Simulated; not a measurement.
# Rb2CrCl4, PBE: a self-consistent calculation at fixed positions

Program: an electronic-structure code (development build), plane waves with its own PAW datasets. The cell matches entry 1533153 of the Crystallography Open Database, at 0.974 times its volume per atom.

## Input

Lengths are in Å, energies in eV and positions fractional. Keys for the starting density, mixing and convergence are left out.

```yaml
crystal:
  lattice:
    - [0.0, 5.096949, 0.0]
    - [5.096949, 0.0, 0.0]
    - [2.548474, 2.548474, -7.815421]
  atoms:
    - { symbol: Rb, position: [0.362, 0.362, 0.276] }
    - { symbol: Rb, position: [0.638, 0.638, 0.724] }
    - { symbol: Cr, position: [0.0, 0.0, 0.0] }
    - { symbol: Cl, position: [0.6544, 0.1544, 0.6912] }
    - { symbol: Cl, position: [0.1544, 0.6544, 0.6912] }
    - { symbol: Cl, position: [0.3456, 0.8456, 0.3088] }
    - { symbol: Cl, position: [0.8456, 0.3456, 0.3088] }
kpoints:
  mp_grid: { grid: [4, 4, 3], shift: [0.5, 0.5, 0.0] }
magnetization:
  spin_polarized: false
scf:
  occupations: { method: fermi_dirac }
  lower_state_search: "off"
hamiltonian:
  pseudopotentials: { kind: paw }
  xc: pbe
basis:
  ecutwfc: 420
```

## Result

- Free energy: -14226.8663 eV per cell, -2032.4095 eV per atom (its zero depends on the PAW datasets)
- Energy extrapolated to zero smearing: -14226.5551 eV per cell
- Valence electrons: 60
- k-points at the start of the run: 16
- Spin: not polarised

Electrons near each atom are the smooth valence density's integral over a sphere (radii in Å: Rb 1.40, Cr 1.40, Cl 1.28). The spheres may overlap, only waves up to 11 Å⁻¹ are summed, and the values aren't ionic charges.

| Atom | Electrons |
|---|---|
| Rb 1 | 7.78 |
| Rb 2 | 7.78 |
| Cr 3 | 12.38 |
| Cl 4 | 6.24 |
| Cl 5 | 6.24 |
| Cl 6 | 6.24 |
| Cl 7 | 6.24 |

Long-wave Fourier components of the smooth valence density, as its integral over the cell times exp(-iG·r), in electrons:

| h k l | d, Å | Re | Im |
|---|---|---|---|
| 0 0 1 | 7.815 | 0.92 | 0.00 |
| 0 1 0 | 4.846 | 3.16 | 0.00 |
| 0 1 1 | 4.846 | 3.16 | 0.00 |
| 1 0 0 | 4.846 | 3.16 | 0.00 |
| 1 0 1 | 4.846 | 3.16 | 0.00 |
| 0 0 2 | 3.908 | -14.3 | 0.00 |
| 0 1 2 | 3.643 | 19.3 | 0.00 |
| 0 1 -1 | 3.643 | 19.3 | 0.00 |
| 1 0 2 | 3.643 | 19.3 | 0.00 |
| 1 0 -1 | 3.643 | 19.3 | 0.00 |
| 1 -1 0 | 3.604 | 2.83 | 0.00 |
| 1 1 1 | 3.604 | 2.83 | 0.00 |
| 1 1 0 | 3.273 | 13.9 | 0.00 |
| 1 1 2 | 3.273 | 13.9 | 0.00 |

This state isn't known to be the ground state.
